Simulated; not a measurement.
# Mo2PO8Cs, PBEsol: a self-consistent calculation at fixed positions

Program: an electronic-structure code (development build), plane waves with its own PAW datasets. The cell is a known structure type with other elements put in, at an estimated volume. It was generated, and needn't be a real material.

## Input

Lengths are in Å, energies in eV and positions fractional. Keys for the starting density, mixing and convergence are left out.

```yaml
crystal:
  lattice:
    - [5.678298, 0.0, 0.0]
    - [-2.839149, 4.917555, 0.0]
    - [0.0, 0.0, 7.998959]
  atoms:
    - { symbol: Mo, position: [0.6667, 0.3333, 0.28729] }
    - { symbol: Mo, position: [0.3333, 0.6667, 0.71271] }
    - { symbol: P, position: [0.0, 0.0, 0.5] }
    - { symbol: O, position: [0.6667, 0.3333, 0.0735] }
    - { symbol: O, position: [0.3333, 0.6667, 0.9265] }
    - { symbol: Cs, position: [0.0, 0.0, 0.0] }
    - { symbol: O, position: [0.1627, 0.8373, 0.6445] }
    - { symbol: O, position: [0.1627, 0.3254, 0.6445] }
    - { symbol: O, position: [0.6746, 0.8373, 0.6445] }
    - { symbol: O, position: [0.8373, 0.1627, 0.3555] }
    - { symbol: O, position: [0.3254, 0.1627, 0.3555] }
    - { symbol: O, position: [0.8373, 0.6746, 0.3555] }
kpoints:
  mp_grid: { grid: [4, 4, 3], shift: [0.0, 0.0, 0.5] }
magnetization:
  spin_polarized: false
scf:
  occupations: { method: fermi_dirac }
  lower_state_search: "off"
hamiltonian:
  pseudopotentials: { kind: paw }
  xc: pbesol
basis:
  ecutwfc: 420
```

## Result

- Free energy: -20608.3737 eV per cell, -1717.3645 eV per atom (its zero depends on the PAW datasets)
- Energy extrapolated to zero smearing: -20608.3736 eV per cell
- Valence electrons: 90
- k-points at the start of the run: 17
- Spin: not polarised

Electrons near each atom are the smooth valence density's integral over a sphere (radii in Å: Mo 1.40, P 1.39, O 0.95, Cs 1.40). The spheres may overlap, only waves up to 11 Å⁻¹ are summed, and the values aren't ionic charges.

| Atom | Electrons |
|---|---|
| Mo 1 | 14.66 |
| Mo 2 | 14.66 |
| P 3 | 4.95 |
| O 4 | 5.72 |
| O 5 | 5.72 |
| Cs 6 | 6.69 |
| O 7 | 5.76 |
| O 8 | 5.76 |
| O 9 | 5.76 |
| O 10 | 5.76 |
| O 11 | 5.76 |
| O 12 | 5.76 |

Long-wave Fourier components of the smooth valence density, as its integral over the cell times exp(-iG·r), in electrons:

| h k l | d, Å | Re | Im |
|---|---|---|---|
| 0 0 1 | 7.999 | -13.4 | 0.00 |
| 0 1 0 | 4.918 | -0.86 | 0.00 |
| 1 0 0 | 4.918 | -0.86 | 0.00 |
| 1 -1 0 | 4.918 | -0.88 | 0.00 |
| 0 1 1 | 4.189 | -31.0 | 0.00 |
| 0 1 -1 | 4.189 | 23.3 | 0.00 |
| 1 0 1 | 4.189 | 23.3 | 0.00 |
| 1 0 -1 | 4.189 | -31.0 | 0.00 |
| 1 -1 1 | 4.189 | -31.0 | 0.00 |
| 1 -1 -1 | 4.189 | 23.3 | 0.00 |
| 0 0 2 | 3.999 | -11.0 | 0.00 |
| 0 1 2 | 3.103 | 14.6 | 0.00 |
| 0 1 -2 | 3.103 | 0.68 | 0.00 |
| 1 0 2 | 3.103 | 0.68 | 0.00 |

This state isn't known to be the ground state.
